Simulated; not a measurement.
# Pb2O7N2F2, a composed functional: a self-consistent calculation at fixed positions

Program: an electronic-structure code (development build), plane waves with its own PAW datasets. The cell is a crystal's, with a point defect. It was generated, and needn't be a real material.

## Input

Lengths are in Å, energies in eV and positions fractional. Keys for the starting density, mixing and convergence are left out.

```yaml
crystal:
  lattice:
    - [-5.235763, 0.074187, 0.066546]
    - [-0.063169, -0.086085, 4.957461]
    - [-0.139605, 7.721819, 2.346683]
  atoms:
    - { symbol: Pb, position: [0.997424, 0.113072, 0.763415] }
    - { symbol: Pb, position: [0.024054, 0.875191, 0.235689] }
    - { symbol: O, position: [0.524974, 0.277561, 0.759454] }
    - { symbol: O, position: [0.51735, 0.063649, 0.23716] }
    - { symbol: O, position: [0.279128, 0.679555, 0.633839] }
    - { symbol: O, position: [0.691399, 0.325491, 0.360655] }
    - { symbol: O, position: [0.707802, 0.67969, 0.629634] }
    - { symbol: "N", position: [0.28981, 0.302339, 0.377037] }
    - { symbol: "N", position: [0.518405, 0.550586, 0.682213] }
    - { symbol: O, position: [0.50752, 0.230125, 0.323768] }
    - { symbol: F, position: [0.738952, 0.766532, 0.001832] }
    - { symbol: F, position: [0.245462, 0.752128, 0.006885] }
    - { symbol: O, position: [0.002929, 0.290878, 0.002635] }
kpoints:
  mp_grid: { grid: [4, 4, 3], shift: [0.5, 0.0, 0.5] }
magnetization:
  spin_polarized: false
scf:
  occupations: { method: fermi_dirac }
  lower_state_search: "off"
hamiltonian:
  pseudopotentials: { kind: paw }
  xc: { exchange: { rpbe: 0.32, slater: 0.68 }, correlation: pbe }
basis:
  ecutwfc: 420
```

## Result

- Free energy: -29465.4887 eV per cell, -2266.5761 eV per atom (its zero depends on the PAW datasets)
- Energy extrapolated to zero smearing: -29465.3083 eV per cell
- Valence electrons: 94
- k-points at the start of the run: 24
- Spin: not polarised

Electrons near each atom are the smooth valence density's integral over a sphere (radii in Å: Pb 1.40, O 0.95, N 1.02, F 0.96). The spheres may overlap, only waves up to 11 Å⁻¹ are summed, and the values aren't ionic charges.

| Atom | Electrons |
|---|---|
| Pb 1 | 11.72 |
| Pb 2 | 11.75 |
| O 3 | 5.75 |
| O 4 | 6.02 |
| O 5 | 5.61 |
| O 6 | 6.19 |
| O 7 | 6.03 |
| N 8 | 5.09 |
| N 9 | 6.28 |
| O 10 | 7.06 |
| F 11 | 6.52 |
| F 12 | 6.54 |
| O 13 | 5.29 |

Long-wave Fourier components of the smooth valence density, as its integral over the cell times exp(-iG·r), in electrons:

| h k l | d, Å | Re | Im |
|---|---|---|---|
| 0 0 1 | 7.759 | 3.34 | -0.40 |
| 1 0 0 | 5.233 | 1.63 | 1.19 |
| 0 1 0 | 4.768 | 7.09 | -1.78 |
| 0 1 1 | 4.672 | 6.36 | -1.43 |
| 1 0 1 | 4.397 | 11.9 | 0.65 |
| 1 0 -1 | 4.282 | 14.0 | -1.82 |
| 0 0 2 | 3.880 | -17.2 | -1.40 |
| 0 1 -1 | 3.642 | 8.94 | 16.3 |
| 1 1 0 | 3.553 | 14.9 | 4.59 |
| 1 1 1 | 3.544 | 12.7 | 2.52 |
| 0 1 2 | 3.517 | 9.07 | 17.6 |
| 1 -1 0 | 3.496 | 9.50 | -6.64 |
| 1 -1 -1 | 3.429 | 14.2 | -2.75 |
| 1 0 2 | 3.160 | 1.12 | -2.56 |

This state isn't known to be the ground state.
